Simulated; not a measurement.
# CdIr, PBE: a self-consistent calculation at fixed positions

Program: an electronic-structure code (development build), plane waves with its own PAW datasets. The cell is a known structure type with other elements put in, then strained and with its atoms displaced. It was generated, and needn't be a real material.

## Input

Lengths are in Å, energies in eV and positions fractional. Keys for the starting density, mixing and convergence are left out.

```yaml
crystal:
  lattice:
    - [0.023489, 2.68439, 2.54883]
    - [2.517186, 0.055238, 2.517081]
    - [2.536517, 2.671972, 0.035908]
  atoms:
    - { symbol: Cd, position: [0.992874, 0.140627, 0.945035] }
    - { symbol: Ir, position: [0.536234, 0.539639, 0.490131] }
kpoints:
  mp_grid: { grid: [6, 6, 6], shift: [0.0, 0.0, 0.5] }
magnetization:
  spin_polarized: false
scf:
  occupations: { method: fermi_dirac }
  lower_state_search: "off"
hamiltonian:
  pseudopotentials: { kind: paw }
  xc: pbe
basis:
  ecutwfc: 420
```

## Result

- Free energy: -20186.6422 eV per cell, -10093.3211 eV per atom (its zero depends on the PAW datasets)
- Energy extrapolated to zero smearing: -20186.6066 eV per cell
- Valence electrons: 37
- k-points at the start of the run: 108
- Spin: not polarised

Electrons near each atom are the smooth valence density's integral over a sphere (radii in Å: Cd 1.40, Ir 1.40). The spheres may overlap, only waves up to 11 Å⁻¹ are summed, and the values aren't ionic charges.

| Atom | Electrons |
|---|---|
| Cd 1 | 19.45 |
| Ir 2 | 16.16 |

Long-wave Fourier components of the smooth valence density, as its integral over the cell times exp(-iG·r), in electrons:

| h k l | d, Å | Re | Im |
|---|---|---|---|
| 1 1 1 | 2.997 | 2.69 | -2.34 |
| 1 0 0 | 2.961 | 3.70 | 2.83 |
| 0 0 1 | 2.942 | 2.69 | 3.89 |
| 0 1 0 | 2.914 | -1.06 | -7.81 |
| 1 0 1 | 2.650 | 19.9 | 3.22 |
| 0 1 1 | 2.515 | 18.0 | -7.51 |
| 1 1 0 | 2.514 | 15.0 | -12.4 |
| 2 1 1 | 1.848 | 11.4 | -6.54 |
| 1 1 2 | 1.839 | 12.7 | -2.90 |
| 1 -1 0 | 1.809 | 9.53 | 6.53 |
| 0 1 -1 | 1.800 | 7.13 | -8.95 |
| 1 2 1 | 1.779 | 5.09 | -10.5 |
| 1 0 -1 | 1.777 | 11.8 | -3.61 |
| 2 1 2 | 1.602 | 3.63 | 1.19 |

This state isn't known to be the ground state.
